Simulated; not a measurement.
# Na2Te, PBE: a self-consistent calculation at fixed positions

Program: an electronic-structure code (development build), plane waves with its own PAW datasets. The cell is strained, with displaced atoms. It was generated, and needn't be a real material.

## Input

Lengths are in Å, energies in eV and positions fractional. Keys for the starting density, mixing and convergence are left out.

```yaml
crystal:
  lattice:
    - [0.000544, 3.540344, 3.551192]
    - [3.480044, 0.020057, 3.531679]
    - [3.488881, 3.529669, 0.01122]
  atoms:
    - { symbol: Na, position: [0.241682, 0.289427, 0.188048] }
    - { symbol: Na, position: [0.69093, 0.81435, 0.766656] }
    - { symbol: Te, position: [0.031747, 0.933038, 0.08004] }
kpoints:
  mp_grid: { grid: [5, 5, 5], shift: [0.0, 0.0, 0.0] }
magnetization:
  spin_polarized: false
scf:
  occupations: { method: fermi_dirac }
  lower_state_search: "off"
hamiltonian:
  pseudopotentials: { kind: paw }
  xc: pbe
basis:
  ecutwfc: 420
```

## Result

- Free energy: -9954.8728 eV per cell, -3318.2909 eV per atom (its zero depends on the PAW datasets)
- Energy extrapolated to zero smearing: -9954.8728 eV per cell
- Valence electrons: 34
- k-points at the start of the run: 63
- Spin: not polarised

Electrons near each atom are the smooth valence density's integral over a sphere (radii in Å: Na 1.40, Te 1.40). The spheres may overlap, only waves up to 11 Å⁻¹ are summed, and the values aren't ionic charges.

| Atom | Electrons |
|---|---|
| Na 1 | 8.40 |
| Na 2 | 8.37 |
| Te 3 | 14.29 |

Long-wave Fourier components of the smooth valence density, as its integral over the cell times exp(-iG·r), in electrons:

| h k l | d, Å | Re | Im |
|---|---|---|---|
| 1 1 1 | 4.071 | 8.98 | -3.39 |
| 1 0 0 | 4.070 | 9.36 | -2.87 |
| 0 0 1 | 4.054 | 13.9 | -5.22 |
| 0 1 0 | 4.040 | 11.9 | 4.49 |
| 1 1 0 | 3.536 | -3.45 | 3.97 |
| 1 0 1 | 3.525 | -4.97 | -11.8 |
| 0 1 1 | 3.484 | -2.45 | 1.56 |
| 2 1 1 | 2.507 | 18.8 | -0.70 |
| 0 1 -1 | 2.486 | 15.4 | 0.73 |
| 1 0 -1 | 2.485 | 18.6 | 3.05 |
| 1 1 2 | 2.481 | 16.5 | -3.55 |
| 1 2 1 | 2.479 | 18.9 | -2.42 |
| 1 -1 0 | 2.475 | 16.4 | 1.60 |
| 2 1 0 | 2.135 | 9.04 | 0.42 |

This state isn't known to be the ground state.
